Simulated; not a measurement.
# YbGe2Al2, HSE06: a self-consistent calculation at fixed positions

Program: an electronic-structure code (development build), plane waves with its own PAW datasets. The cell is strained, with displaced atoms. It was generated, and needn't be a real material.

## Input

Lengths are in Å, energies in eV and positions fractional. Keys for the starting density, mixing and convergence are left out.

```yaml
crystal:
  lattice:
    - [2.172509, 3.647009, -0.001235]
    - [-2.062619, 3.583564, -0.010214]
    - [0.015188, -0.011182, 7.312039]
  atoms:
    - { symbol: Yb, position: [0.023364, 0.990261, 0.010629] }
    - { symbol: Ge, position: [0.363633, 0.281754, 0.278366] }
    - { symbol: Ge, position: [0.635807, 0.668524, 0.739802] }
    - { symbol: Al, position: [0.372659, 0.354857, 0.65308] }
    - { symbol: Al, position: [0.651627, 0.700429, 0.347765] }
kpoints:
  mp_grid: { grid: [3, 3, 2], shift: [0, 0, 0] }
magnetization:
  spin_polarized: false
scf:
  occupations: { method: fermi_dirac }
hamiltonian:
  pseudopotentials: { kind: paw }
  xc: hse06
basis:
  ecutwfc: 420
```

## Result

The hybrid ran on the mesh above. Its free energy and density were then corrected to a 5×5×3 mesh, by adding the change that a PBE run showed between the two meshes.

- Free energy: -23461.9497 eV per cell, -4692.3899 eV per atom (its zero depends on the PAW datasets)
- Valence electrons: 58
- k-points at the start of the run: 10
- Spin: not polarised

Electrons near each atom are the smooth valence density's integral over a sphere (radii in Å: Yb 1.40, Ge 1.40, Al 1.40). The spheres may overlap, only waves up to 11 Å⁻¹ are summed, and the values aren't ionic charges.

| Atom | Electrons |
|---|---|
| Yb 1 | 22.08 |
| Ge 2 | 13.29 |
| Ge 3 | 13.24 |
| Al 4 | 2.16 |
| Al 5 | 2.17 |

Long-wave Fourier components of the smooth valence density, as its integral over the cell times exp(-iG·r), in electrons:

| h k l | d, Å | Re | Im |
|---|---|---|---|
| 0 0 1 | 7.312 | 16.4 | -1.28 |
| 1 0 0 | 3.702 | 2.64 | -2.63 |
| 0 0 2 | 3.656 | -3.40 | -0.06 |
| 1 1 0 | 3.614 | 7.29 | -3.05 |
| 0 1 0 | 3.606 | 9.93 | 0.06 |
| 1 0 1 | 3.306 | 4.63 | -3.03 |
| 1 0 -1 | 3.300 | 34.0 | -0.36 |
| 1 1 -1 | 3.244 | 2.24 | -4.18 |
| 0 1 -1 | 3.241 | 35.9 | 6.55 |
| 1 1 1 | 3.236 | 35.2 | -0.50 |
| 0 1 1 | 3.227 | 0.43 | -2.11 |
| 1 0 2 | 2.604 | 28.9 | -5.80 |
| 1 0 -2 | 2.599 | 23.5 | 0.74 |
| 1 1 -2 | 2.574 | 26.3 | 4.03 |

This state isn't known to be the ground state.
